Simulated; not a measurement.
# O3PbTi, a composed functional: a self-consistent calculation at fixed positions

Program: an electronic-structure code (development build), plane waves with its own PAW datasets. The cell matches entry 1521255 of the Crystallography Open Database, at 1.000 times its volume per atom.

## Input

Lengths are in Å, energies in eV and positions fractional. Keys for the starting density, mixing and convergence are left out.

```yaml
crystal:
  lattice:
    - [3.9039, 0.0, 0.0]
    - [0.0, 3.9039, 0.0]
    - [0.0, 0.0, 4.1348]
  atoms:
    - { symbol: O, position: [0.5, 0.0, 0.613] }
    - { symbol: O, position: [0.0, 0.5, 0.613] }
    - { symbol: O, position: [0.5, 0.5, 0.1339] }
    - { symbol: Pb, position: [0.0, 0.0, 0.0] }
    - { symbol: Ti, position: [0.5, 0.5, 0.5281], spin: 1.0 }
kpoints:
  mp_grid: { grid: [3, 3, 3], shift: [0, 0, 0] }
magnetization:
  spin_polarized: true
scf:
  occupations: { method: fermi_dirac }
hamiltonian:
  pseudopotentials: { kind: paw }
  xc:
    exchange: pbe
    correlation: pbe
    exx: { coeff: 0.185, omega: 0.206 }
basis:
  ecutwfc: 420
```

## Result

The hybrid ran on the mesh above. Its free energy and density were then corrected to a 5×5×4 mesh, by adding the change that a PBE run showed between the two meshes.

- Free energy: -16114.0025 eV per cell, -3222.8005 eV per atom (its zero depends on the PAW datasets)
- Valence electrons: 44
- k-points at the start of the run: 6
- Spin: collinear, with every site's spin moment under 0.01 μB

Electrons near each atom are the smooth valence density's integral over a sphere (radii in Å: O 0.95, Pb 1.40, Ti 1.40). The spheres may overlap, only waves up to 11 Å⁻¹ are summed, and the values aren't ionic charges.

| Atom | Electrons |
|---|---|
| O 1 | 5.74 |
| O 2 | 5.74 |
| O 3 | 5.84 |
| Pb 4 | 11.81 |
| Ti 5 | 12.48 |

Long-wave Fourier components of the smooth valence density, as its integral over the cell times exp(-iG·r), in electrons:

| h k l | d, Å | Re | Im |
|---|---|---|---|
| 0 0 1 | 4.135 | -3.51 | 4.42 |
| 0 1 0 | 3.904 | -4.32 | 0.00 |
| 1 0 0 | 3.904 | -4.32 | 0.00 |
| 0 1 1 | 2.839 | 10.9 | 2.04 |
| 0 1 -1 | 2.839 | 10.9 | -2.04 |
| 1 0 1 | 2.839 | 10.9 | 2.04 |
| 1 0 -1 | 2.839 | 10.9 | -2.04 |
| 1 1 0 | 2.760 | 9.20 | 0.00 |
| 1 -1 0 | 2.760 | 9.20 | 0.00 |
| 1 1 1 | 2.296 | 7.74 | -6.50 |
| 1 1 -1 | 2.296 | 7.74 | 6.50 |
| 1 -1 1 | 2.296 | 7.74 | -6.50 |
| 1 -1 -1 | 2.296 | 7.74 | 6.50 |
| 0 0 2 | 2.067 | 9.74 | -11.2 |

This state isn't known to be the ground state.
